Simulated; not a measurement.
# Sn4Lu4Ag3Cu, r2SCAN: a self-consistent calculation at fixed positions

Program: an electronic-structure code (development build), plane waves with its own PAW datasets. The cell is a crystal's, with a point defect. It was generated, and needn't be a real material.

## Input

Lengths are in Å, energies in eV and positions fractional. Keys for the starting density, mixing and convergence are left out.

```yaml
crystal:
  lattice:
    - [7.153592, 4.237055, 0.093332]
    - [-2.191779, 3.9032, -0.054435]
    - [4.787966, 0.135411, 7.344401]
  atoms:
    - { symbol: Sn, position: [0.093391, 0.603681, 0.240623] }
    - { symbol: Sn, position: [0.554252, 0.229653, 0.283876] }
    - { symbol: Sn, position: [0.393357, 0.904492, 0.833413] }
    - { symbol: Sn, position: [0.921576, 0.348684, 0.782125] }
    - { symbol: Lu, position: [0.031286, 0.985244, 0.014] }
    - { symbol: Lu, position: [0.467434, 0.558272, 0.04158] }
    - { symbol: Lu, position: [0.232466, 0.740636, 0.523095] }
    - { symbol: Lu, position: [0.758426, 0.323353, 0.504637] }
    - { symbol: Ag, position: [0.329837, 0.252735, 0.683615] }
    - { symbol: Ag, position: [0.855225, 0.857977, 0.694528] }
    - { symbol: Ag, position: [0.233301, 0.09329, 0.20284] }
    - { symbol: Cu, position: [0.724804, 0.572186, 0.199818] }
kpoints:
  mp_grid: { grid: [3, 4, 3], shift: [0.5, 0.5, 0.5] }
magnetization:
  spin_polarized: false
scf:
  occupations: { method: fermi_dirac }
  lower_state_search: "off"
hamiltonian:
  pseudopotentials: { kind: paw }
  xc: r2scan
basis:
  ecutwfc: 500
```

## Result

- Free energy: -112572.6221 eV per cell, -9381.0518 eV per atom (its zero depends on the PAW datasets)
- Energy extrapolated to zero smearing: -112572.5792 eV per cell
- Valence electrons: 232
- k-points at the start of the run: 18
- Spin: not polarised

Electrons near each atom are the smooth valence density's integral over a sphere (radii in Å: Sn 1.40, Lu 1.40, Ag 1.40, Cu 1.40). The spheres may overlap, only waves up to 11 Å⁻¹ are summed, and the values aren't ionic charges.

| Atom | Electrons |
|---|---|
| Sn 1 | 12.69 |
| Sn 2 | 12.59 |
| Sn 3 | 12.62 |
| Sn 4 | 12.56 |
| Lu 5 | 22.93 |
| Lu 6 | 22.98 |
| Lu 7 | 22.89 |
| Lu 8 | 22.71 |
| Ag 9 | 18.27 |
| Ag 10 | 18.43 |
| Ag 11 | 18.57 |
| Cu 12 | 18.72 |

Long-wave Fourier components of the smooth valence density, as its integral over the cell times exp(-iG·r), in electrons:

| h k l | d, Å | Re | Im |
|---|---|---|---|
| 1 0 1 | 7.288 | -2.78 | -0.33 |
| 0 0 1 | 7.268 | 3.91 | -6.96 |
| 1 0 0 | 7.143 | 4.95 | -14.9 |
| 0 1 -1 | 4.306 | 9.66 | -9.31 |
| 0 1 0 | 4.247 | -6.08 | 0.03 |
| 1 0 2 | 4.229 | -6.76 | -8.95 |
| 2 0 1 | 4.155 | 7.11 | 1.19 |
| 1 0 -1 | 4.144 | -4.11 | -19.0 |
| 1 1 0 | 3.979 | 42.2 | -18.6 |
| 1 -1 1 | 3.901 | 32.7 | 6.87 |
| 2 0 2 | 3.644 | 16.0 | 13.2 |
| 0 0 2 | 3.634 | -4.62 | -41.5 |
| 2 0 0 | 3.572 | -23.8 | 18.4 |
| 1 1 -1 | 3.505 | 14.4 | -12.9 |

This state isn't known to be the ground state.
